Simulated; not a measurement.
# Se4Sb2Tl2Mn2V2As2, PBEsol: a self-consistent calculation at fixed positions

Program: an electronic-structure code (development build), plane waves with its own PAW datasets. The cell is a stack of two films. It was generated, and needn't be a real material.

## Input

Lengths are in Å, energies in eV and positions fractional. Keys for the starting density, mixing and convergence are left out.

```yaml
crystal:
  lattice:
    - [4.02416, 0.016244, 0.117624]
    - [-0.040034, -9.738866, -0.265869]
    - [0.270237, 0.247837, 8.918624]
  atoms:
    - { symbol: Se, position: [0.423261, 0.811314, 0.152526] }
    - { symbol: Se, position: [0.890173, 0.308863, 0.168765] }
    - { symbol: Se, position: [0.4116, 0.271075, 0.155128] }
    - { symbol: Se, position: [0.921646, 0.780861, 0.14997] }
    - { symbol: Sb, position: [0.424259, 0.542132, 0.492968] }
    - { symbol: Sb, position: [0.901134, 0.025816, 0.476592] }
    - { symbol: Tl, position: [0.912215, 0.52568, 0.163344] }
    - { symbol: Tl, position: [0.395212, 0.035162, 0.152206] }
    - { symbol: Mn, position: [0.404184, 0.483576, 0.888277] }
    - { symbol: Mn, position: [0.940999, 0.156639, 0.814789] }
    - { symbol: V, position: [0.920647, 0.772337, 0.783307] }
    - { symbol: V, position: [0.439926, 0.878516, 0.923539] }
    - { symbol: As, position: [0.430721, 0.97873, 0.713004] }
    - { symbol: As, position: [0.912137, 0.431759, 0.740121] }
kpoints:
  mp_grid: { grid: [5, 2, 2], shift: [0.5, 0.5, 0.0] }
magnetization:
  spin_polarized: false
scf:
  occupations: { method: fermi_dirac }
  lower_state_search: "off"
hamiltonian:
  pseudopotentials: { kind: paw }
  xc: pbesol
basis:
  ecutwfc: 420
```

## Result

- Free energy: -80210.6146 eV per cell, -5729.3296 eV per atom (its zero depends on the PAW datasets)
- Energy extrapolated to zero smearing: -80210.2262 eV per cell
- Valence electrons: 206
- k-points at the start of the run: 10
- Spin: not polarised

Electrons near each atom are the smooth valence density's integral over a sphere (radii in Å: Se 1.40, Sb 1.40, Tl 1.40, Mn 1.40, V 1.40, As 1.40). The spheres may overlap, only waves up to 11 Å⁻¹ are summed, and the values aren't ionic charges.

| Atom | Electrons |
|---|---|
| Se 1 | 16.56 |
| Se 2 | 16.37 |
| Se 3 | 16.12 |
| Se 4 | 16.01 |
| Sb 5 | 12.81 |
| Sb 6 | 12.88 |
| Tl 7 | 11.75 |
| Tl 8 | 11.88 |
| Mn 9 | 14.14 |
| Mn 10 | 13.85 |
| V 11 | 11.74 |
| V 12 | 12.88 |
| As 13 | 14.18 |
| As 14 | 13.93 |

Long-wave Fourier components of the smooth valence density, as its integral over the cell times exp(-iG·r), in electrons:

| h k l | d, Å | Re | Im |
|---|---|---|---|
| 0 1 0 | 9.728 | 6.77 | 3.69 |
| 0 0 1 | 8.897 | 44.6 | -5.02 |
| 0 1 -1 | 6.752 | 1.18 | 0.48 |
| 0 1 1 | 6.393 | -1.87 | 6.56 |
| 0 2 0 | 4.864 | 12.8 | 27.5 |
| 0 0 2 | 4.449 | -38.3 | -33.8 |
| 0 2 -1 | 4.370 | -36.7 | -7.50 |
| 0 2 1 | 4.173 | -27.5 | 57.8 |
| 0 1 -2 | 4.132 | -1.41 | 13.3 |
| 1 0 0 | 4.019 | -1.45 | 1.80 |
| 0 1 2 | 3.964 | -2.22 | 5.40 |
| 1 0 1 | 3.747 | -9.79 | -0.15 |
| 1 -1 0 | 3.722 | -13.9 | 5.54 |
| 1 1 0 | 3.707 | -4.35 | -15.5 |

This state isn't known to be the ground state.
